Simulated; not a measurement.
# I2Sb2Se4Mn2, r2SCAN: a self-consistent calculation at fixed positions

Program: an electronic-structure code (development build), plane waves with its own PAW datasets. The cell is strained, with displaced atoms. It was generated, and needn't be a real material.

## Input

Lengths are in Å, energies in eV and positions fractional. Keys for the starting density, mixing and convergence are left out.

```yaml
crystal:
  lattice:
    - [-0.025362, 4.033385, -0.006784]
    - [6.727747, -2.058541, 0.135374]
    - [0.025621, 0.015574, -9.995312]
  atoms:
    - { symbol: I, position: [0.336541, 0.714122, 0.929273] }
    - { symbol: I, position: [0.667988, 0.271265, 0.083984] }
    - { symbol: Sb, position: [0.301513, 0.575397, 0.309327] }
    - { symbol: Sb, position: [0.716461, 0.425303, 0.693796] }
    - { symbol: Se, position: [0.061654, 0.150274, 0.741589] }
    - { symbol: Se, position: [0.904773, 0.837569, 0.25144] }
    - { symbol: Se, position: [0.407218, 0.73775, 0.555286] }
    - { symbol: Se, position: [0.624416, 0.288017, 0.45344] }
    - { symbol: Mn, position: [0.018934, 0.006757, 0.490513] }
    - { symbol: Mn, position: [0.980753, 0.992678, 0.990709] }
kpoints:
  mp_grid: { grid: [5, 3, 2], shift: [0.5, 0.5, 0.5] }
magnetization:
  spin_polarized: false
scf:
  occupations: { method: gaussian, width: 0.0412 }
  lower_state_search: "off"
hamiltonian:
  pseudopotentials: { kind: paw }
  xc: r2scan
basis:
  ecutwfc: 500
```

## Result

- Free energy: -57773.4169 eV per cell, -5777.3417 eV per atom (its zero depends on the PAW datasets)
- Energy extrapolated to zero smearing: -57773.4040 eV per cell
- Valence electrons: 158
- k-points at the start of the run: 15
- Spin: not polarised

Electrons near each atom are the smooth valence density's integral over a sphere (radii in Å: I 1.40, Sb 1.40, Se 1.40, Mn 1.40). The spheres may overlap, only waves up to 11 Å⁻¹ are summed, and the values aren't ionic charges.

| Atom | Electrons |
|---|---|
| I 1 | 15.09 |
| I 2 | 15.08 |
| Sb 3 | 12.90 |
| Sb 4 | 12.91 |
| Se 5 | 14.97 |
| Se 6 | 15.00 |
| Se 7 | 14.96 |
| Se 8 | 15.03 |
| Mn 9 | 14.00 |
| Mn 10 | 13.99 |

Long-wave Fourier components of the smooth valence density, as its integral over the cell times exp(-iG·r), in electrons:

| h k l | d, Å | Re | Im |
|---|---|---|---|
| 0 0 1 | 9.994 | -11.6 | -0.33 |
| 0 1 0 | 6.715 | 10.4 | 0.85 |
| 0 1 -1 | 5.618 | -4.94 | 0.82 |
| 0 1 1 | 5.530 | 18.8 | 2.69 |
| 0 0 2 | 4.997 | 18.0 | -0.31 |
| 0 1 -2 | 4.042 | 31.2 | 0.42 |
| 0 1 2 | 3.976 | 5.19 | 0.69 |
| 1 -1 0 | 3.876 | 10.3 | 3.03 |
| 1 0 0 | 3.849 | 8.19 | 4.75 |
| 1 -1 1 | 3.623 | -10.0 | 1.49 |
| 1 -1 -1 | 3.604 | 3.30 | 3.29 |
| 1 0 -1 | 3.595 | 1.25 | -0.63 |
| 1 0 1 | 3.590 | 15.7 | 2.36 |
| 0 2 0 | 3.357 | -18.2 | 1.03 |

This state isn't known to be the ground state.
